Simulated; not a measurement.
# Tl4V2O7, PBE: a self-consistent calculation at fixed positions

Program: an electronic-structure code (development build), plane waves with its own PAW datasets. The cell is strained, with displaced atoms. It was generated, and needn't be a real material.

## Input

Lengths are in Å, energies in eV and positions fractional. Keys for the starting density, mixing and convergence are left out.

```yaml
crystal:
  lattice:
    - [2.96832, 5.252047, -0.066814]
    - [-3.058, 5.303823, -0.043474]
    - [-0.030389, -0.082903, 7.748401]
  atoms:
    - { symbol: Tl, position: [0.330633, 0.335362, 0.585932] }
    - { symbol: Tl, position: [0.67526, 0.653726, 0.41148] }
    - { symbol: Tl, position: [0.315943, 0.33672, 0.08909] }
    - { symbol: Tl, position: [0.667127, 0.670112, 0.926156] }
    - { symbol: V, position: [0.979151, 0.004028, 0.273087] }
    - { symbol: V, position: [0.003536, 0.007942, 0.722673] }
    - { symbol: O, position: [0.982721, 0.016415, 0.492234] }
    - { symbol: O, position: [0.170143, 0.68723, 0.788622] }
    - { symbol: O, position: [0.132081, 0.17233, 0.811261] }
    - { symbol: O, position: [0.665945, 0.188618, 0.793331] }
    - { symbol: O, position: [0.830833, 0.317668, 0.198325] }
    - { symbol: O, position: [0.292019, 0.871331, 0.213661] }
    - { symbol: O, position: [0.829102, 0.850155, 0.195484] }
kpoints:
  mp_grid: { grid: [4, 4, 3], shift: [0.0, 0.5, 0.0] }
magnetization:
  spin_polarized: false
scf:
  occupations: { method: fermi_dirac }
  lower_state_search: "off"
hamiltonian:
  pseudopotentials: { kind: paw }
  xc: pbe
basis:
  ecutwfc: 420
```

## Result

- Free energy: -55577.9452 eV per cell, -4275.2266 eV per atom (its zero depends on the PAW datasets)
- Energy extrapolated to zero smearing: -55577.9452 eV per cell
- Valence electrons: 120
- k-points at the start of the run: 24
- Spin: not polarised

Electrons near each atom are the smooth valence density's integral over a sphere (radii in Å: Tl 1.40, V 1.40, O 0.95). The spheres may overlap, only waves up to 11 Å⁻¹ are summed, and the values aren't ionic charges.

| Atom | Electrons |
|---|---|
| Tl 1 | 11.19 |
| Tl 2 | 11.17 |
| Tl 3 | 11.09 |
| Tl 4 | 11.10 |
| V 5 | 14.78 |
| V 6 | 14.10 |
| O 7 | 5.82 |
| O 8 | 5.61 |
| O 9 | 5.66 |
| O 10 | 5.57 |
| O 11 | 5.63 |
| O 12 | 5.65 |
| O 13 | 5.67 |

Long-wave Fourier components of the smooth valence density, as the integral over the cell of the density times exp(-iG·r), in electrons:

| h k l | d, Å | Re | Im |
|---|---|---|---|
| 0 0 1 | 7.747 | 1.19 | -1.49 |
| 1 1 0 | 5.277 | 14.5 | -0.82 |
| 0 1 0 | 5.272 | 13.1 | -3.02 |
| 1 0 0 | 5.194 | 15.6 | 1.69 |
| 1 1 -1 | 4.405 | -1.09 | -2.67 |
| 0 1 -1 | 4.366 | -13.6 | 2.08 |
| 0 1 1 | 4.351 | 2.20 | -1.16 |
| 1 0 -1 | 4.349 | -15.0 | 0.46 |
| 1 1 1 | 4.319 | -13.9 | 0.33 |
| 1 0 1 | 4.280 | 3.71 | -0.93 |
| 0 0 2 | 3.873 | -21.3 | -0.68 |
| 1 1 -2 | 3.155 | -44.8 | -2.29 |
| 1 0 -2 | 3.131 | -5.08 | 0.95 |
| 0 1 -2 | 3.127 | -6.58 | 1.38 |

This state isn't known to be the ground state.
